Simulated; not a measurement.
# Ga2O2, PBE: a self-consistent calculation at fixed positions

Program: an electronic-structure code (development build), plane waves with its own PAW datasets. The cell is a known structure type with other elements put in, then strained and with its atoms displaced. It was generated, and needn't be a real material.

## Input

Lengths are in Å, energies in eV and positions fractional. Keys for the starting density, mixing and convergence are left out.

```yaml
crystal:
  lattice:
    - [3.387537, 0.033475, 0.048086]
    - [0.033475, 3.409842, -0.003259]
    - [0.061134, -0.004144, 4.464603]
  atoms:
    - { symbol: Ga, position: [0.294154, 0.222433, 0.277641] }
    - { symbol: Ga, position: [0.769579, 0.748956, 0.754908] }
    - { symbol: O, position: [0.745568, 0.24824, 0.974912] }
    - { symbol: O, position: [0.197679, 0.774499, 0.06994] }
kpoints:
  mp_grid: { grid: [5, 5, 4], shift: [0.0, 0.0, 0.0] }
magnetization:
  spin_polarized: false
scf:
  occupations: { method: fermi_dirac }
  lower_state_search: "off"
hamiltonian:
  pseudopotentials: { kind: paw }
  xc: pbe
basis:
  ecutwfc: 420
```

## Result

- Free energy: -8699.1374 eV per cell, -2174.7843 eV per atom (its zero depends on the PAW datasets)
- Energy extrapolated to zero smearing: -8699.1169 eV per cell
- Valence electrons: 38
- k-points at the start of the run: 51
- Spin: not polarised

Electrons near each atom are the smooth valence density's integral over a sphere (radii in Å: Ga 1.40, O 0.95). The spheres may overlap, only waves up to 11 Å⁻¹ are summed, and the values aren't ionic charges.

| Atom | Electrons |
|---|---|
| Ga 1 | 12.37 |
| Ga 2 | 12.22 |
| O 3 | 5.70 |
| O 4 | 5.71 |

Long-wave Fourier components of the smooth valence density, as its integral over the cell times exp(-iG·r), in electrons:

| h k l | d, Å | Re | Im |
|---|---|---|---|
| 0 0 1 | 4.463 | 8.49 | -1.27 |
| 0 1 0 | 3.409 | 2.37 | 0.09 |
| 1 0 0 | 3.386 | -0.06 | 0.55 |
| 1 0 1 | 2.735 | -17.4 | 4.95 |
| 0 1 -1 | 2.712 | 14.7 | 3.06 |
| 0 1 1 | 2.706 | -13.9 | -0.44 |
| 1 0 -1 | 2.662 | 20.2 | -0.51 |
| 1 1 0 | 2.427 | -8.31 | 2.58 |
| 1 -1 0 | 2.379 | 7.87 | -6.26 |
| 0 0 2 | 2.232 | -9.06 | 1.42 |
| 1 1 1 | 2.148 | 7.45 | -0.44 |
| 1 -1 1 | 2.118 | -9.62 | 0.57 |
| 1 1 -1 | 2.116 | 7.06 | 1.48 |
| 1 -1 -1 | 2.081 | -3.85 | -2.34 |

This state isn't known to be the ground state.
